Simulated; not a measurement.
# As2Ta2F8, PBE: a self-consistent calculation at fixed positions

Program: an electronic-structure code (development build), plane waves with its own PAW datasets. The cell is a known structure type with other elements put in, then strained and with its atoms displaced. It was generated, and needn't be a real material.

## Input

Lengths are in Å, energies in eV and positions fractional. Keys for the starting density, mixing and convergence are left out.

```yaml
crystal:
  lattice:
    - [-0.6409, -0.051252, 5.284153]
    - [5.581172, -0.033014, -0.136471]
    - [2.436496, 5.840185, 2.513883]
  atoms:
    - { symbol: As, position: [0.888472, 0.141108, 0.235989] }
    - { symbol: As, position: [0.123434, 0.871451, 0.784574] }
    - { symbol: Ta, position: [0.356651, 0.60816, 0.29577] }
    - { symbol: Ta, position: [0.662895, 0.389938, 0.686834] }
    - { symbol: F, position: [0.488077, 0.275293, 0.446976] }
    - { symbol: F, position: [0.047283, 0.779462, 0.439884] }
    - { symbol: F, position: [0.501791, 0.704801, 0.571245] }
    - { symbol: F, position: [0.945164, 0.244616, 0.564113] }
    - { symbol: F, position: [0.77371, 0.433649, 0.926017] }
    - { symbol: F, position: [0.302224, 0.143886, 0.926412] }
    - { symbol: F, position: [0.207532, 0.557403, 0.079566] }
    - { symbol: F, position: [0.700836, 0.857537, 0.093943] }
kpoints:
  mp_grid: { grid: [4, 4, 3], shift: [0.0, 0.0, 0.5] }
magnetization:
  spin_polarized: false
scf:
  occupations: { method: fermi_dirac }
  lower_state_search: "off"
hamiltonian:
  pseudopotentials: { kind: paw }
  xc: pbe
basis:
  ecutwfc: 420
```

## Result

- Free energy: -36037.1847 eV per cell, -3003.0987 eV per atom (its zero depends on the PAW datasets)
- Energy extrapolated to zero smearing: -36036.9710 eV per cell
- Valence electrons: 112
- k-points at the start of the run: 26
- Spin: not polarised

Electrons near each atom are the smooth valence density's integral over a sphere (radii in Å: As 1.40, Ta 1.40, F 0.96). The spheres may overlap, only waves up to 11 Å⁻¹ are summed, and the values aren't ionic charges.

| Atom | Electrons |
|---|---|
| As 1 | 13.58 |
| As 2 | 13.58 |
| Ta 3 | 11.36 |
| Ta 4 | 11.44 |
| F 5 | 6.68 |
| F 6 | 6.67 |
| F 7 | 6.68 |
| F 8 | 6.75 |
| F 9 | 6.70 |
| F 10 | 6.70 |
| F 11 | 6.71 |
| F 12 | 6.74 |

Long-wave Fourier components of the smooth valence density, as its integral over the cell times exp(-iG·r), in electrons:

| h k l | d, Å | Re | Im |
|---|---|---|---|
| 0 0 1 | 5.881 | -4.26 | -0.71 |
| 0 1 0 | 5.027 | -3.36 | -1.39 |
| 0 1 1 | 4.973 | 5.20 | 1.41 |
| 1 0 0 | 4.844 | 5.65 | 0.03 |
| 1 0 1 | 4.769 | 6.42 | -2.65 |
| 1 -1 0 | 4.121 | -1.15 | -0.55 |
| 1 1 1 | 3.562 | 1.69 | 1.03 |
| 1 -1 -1 | 3.384 | -35.9 | 0.58 |
| 1 -1 1 | 3.366 | 35.0 | -1.82 |
| 0 1 -1 | 3.219 | 4.43 | 1.25 |
| 1 0 -1 | 3.177 | 2.60 | -1.11 |
| 0 1 2 | 3.176 | -7.25 | 2.23 |
| 1 0 2 | 3.114 | 4.94 | 1.82 |
| 1 1 0 | 3.079 | 31.0 | -2.00 |

This state isn't known to be the ground state.
